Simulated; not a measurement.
# BiBa2Sb2, a composed functional: a self-consistent calculation at fixed positions

Program: an electronic-structure code (development build), plane waves with its own PAW datasets. The cell matches entry 4311687 of the Crystallography Open Database, at 0.966 times its volume per atom.

## Input

Lengths are in Å, energies in eV and positions fractional. Keys for the starting density, mixing and convergence are left out.

```yaml
crystal:
  lattice:
    - [-2.37368902, 3.79970151, 4.89308319]
    - [2.37368902, -3.79970151, 4.89308319]
    - [2.37368902, 3.79970151, -4.89308319]
  atoms:
    - { symbol: Bi, position: [0.0, 0.0, 0.0] }
    - { symbol: Ba, position: [0.72021, 0.22021, 0.5] }
    - { symbol: Ba, position: [0.27979, 0.77979, 0.5] }
    - { symbol: Sb, position: [0.7016, 0.5, 0.2016] }
    - { symbol: Sb, position: [0.2984, 0.5, 0.7984] }
kpoints:
  mp_grid: { grid: [3, 4, 5], shift: [0.0, 0.5, 0.0] }
magnetization:
  spin_polarized: false
scf:
  occupations: { method: fermi_dirac }
  lower_state_search: "off"
hamiltonian:
  pseudopotentials: { kind: paw }
  xc: { exchange: pbe, correlation: pbe }
basis:
  ecutwfc: 420
```

## Result

- Free energy: -37268.8493 eV per cell, -7453.7699 eV per atom (its zero depends on the PAW datasets)
- Energy extrapolated to zero smearing: -37268.8165 eV per cell
- Valence electrons: 65
- k-points at the start of the run: 30
- Spin: not polarised

Electrons near each atom are the smooth valence density's integral over a sphere (radii in Å: Bi 1.40, Ba 1.40, Sb 1.40). The spheres may overlap, only waves up to 11 Å⁻¹ are summed, and the values aren't ionic charges.

| Atom | Electrons |
|---|---|
| Bi 1 | 12.81 |
| Ba 2 | 7.39 |
| Ba 3 | 7.39 |
| Sb 4 | 13.13 |
| Sb 5 | 13.13 |

Long-wave Fourier components of the smooth valence density, as its integral over the cell times exp(-iG·r), in electrons:

| h k l | d, Å | Re | Im |
|---|---|---|---|
| 0 1 -1 | 6.002 | 2.07 | 0.00 |
| 1 0 0 | 6.002 | 2.07 | 0.00 |
| 1 1 -1 | 4.893 | 23.7 | 0.00 |
| 0 1 0 | 4.271 | -9.90 | 0.00 |
| 1 0 -1 | 4.271 | -9.90 | 0.00 |
| 0 0 1 | 4.026 | 6.43 | 0.00 |
| 1 -1 0 | 4.026 | 6.42 | 0.00 |
| 1 -1 1 | 3.800 | 2.18 | 0.00 |
| 1 1 0 | 3.109 | 20.4 | 0.00 |
| 0 2 -1 | 3.109 | 20.4 | 0.00 |
| 1 1 -2 | 3.109 | 20.4 | 0.00 |
| 2 0 -1 | 3.109 | 20.4 | 0.00 |
| 0 2 -2 | 3.001 | -13.1 | 0.00 |
| 2 0 0 | 3.001 | -13.1 | 0.00 |

This state isn't known to be the ground state.
